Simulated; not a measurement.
# Mn2K2P2, r2SCAN: a self-consistent calculation at fixed positions

Program: an electronic-structure code (development build), plane waves with its own PAW datasets. The cell is strained, with displaced atoms. It was generated, and needn't be a real material.

## Input

Lengths are in Å, energies in eV and positions fractional. Keys for the starting density, mixing and convergence are left out.

```yaml
crystal:
  lattice:
    - [4.128676, 0.058179, 0.048984]
    - [0.058179, 4.221803, -0.088677]
    - [0.087861, -0.159059, 7.180775]
  atoms:
    - { symbol: Mn, position: [0.935259, 0.990284, 0.009829] }
    - { symbol: Mn, position: [0.471175, 0.48489, 0.98565] }
    - { symbol: K, position: [0.500383, 0.97, 0.652967] }
    - { symbol: K, position: [0.972311, 0.464745, 0.346673] }
    - { symbol: P, position: [0.514914, 0.982721, 0.22199] }
    - { symbol: P, position: [0.038215, 0.546147, 0.805697] }
kpoints:
  mp_grid: { grid: [4, 4, 3], shift: [0.0, 0.5, 0.5] }
magnetization:
  spin_polarized: false
scf:
  occupations: { method: fermi_dirac }
  lower_state_search: "off"
hamiltonian:
  pseudopotentials: { kind: paw }
  xc: r2scan
basis:
  ecutwfc: 500
```

## Result

- Free energy: -12409.5544 eV per cell, -2068.2591 eV per atom (its zero depends on the PAW datasets)
- Energy extrapolated to zero smearing: -12409.4276 eV per cell
- Valence electrons: 58
- k-points at the start of the run: 24
- Spin: not polarised

Electrons near each atom are the smooth valence density's integral over a sphere (radii in Å: Mn 1.40, K 1.40, P 1.39). The spheres may overlap, only waves up to 11 Å⁻¹ are summed, and the values aren't ionic charges.

| Atom | Electrons |
|---|---|
| Mn 1 | 14.42 |
| Mn 2 | 14.36 |
| K 3 | 7.95 |
| K 4 | 7.95 |
| P 5 | 4.52 |
| P 6 | 4.66 |

Long-wave Fourier components of the smooth valence density, as the integral over the cell of the density times exp(-iG·r), in electrons:

| h k l | d, Å | Re | Im |
|---|---|---|---|
| 0 0 1 | 7.174 | 21.1 | 0.18 |
| 0 1 0 | 4.218 | 0.19 | 0.61 |
| 1 0 0 | 4.127 | -0.98 | 3.31 |
| 0 1 -1 | 3.707 | 1.90 | -2.77 |
| 1 0 1 | 3.616 | 1.83 | -4.65 |
| 0 0 2 | 3.587 | 14.2 | 1.41 |
| 0 1 1 | 3.568 | -2.57 | 2.89 |
| 1 0 -1 | 3.539 | -2.33 | 8.14 |
| 1 1 0 | 2.993 | 6.24 | 5.65 |
| 1 -1 0 | 2.908 | 6.63 | 5.78 |
| 0 1 -2 | 2.793 | -1.98 | 12.3 |
| 1 1 -1 | 2.775 | 24.3 | 8.65 |
| 1 1 1 | 2.749 | 21.2 | 9.25 |
| 1 0 2 | 2.741 | 0.07 | 9.04 |

This state isn't known to be the ground state. Spin polarisation was switched off, and a magnetic state may lie much lower.
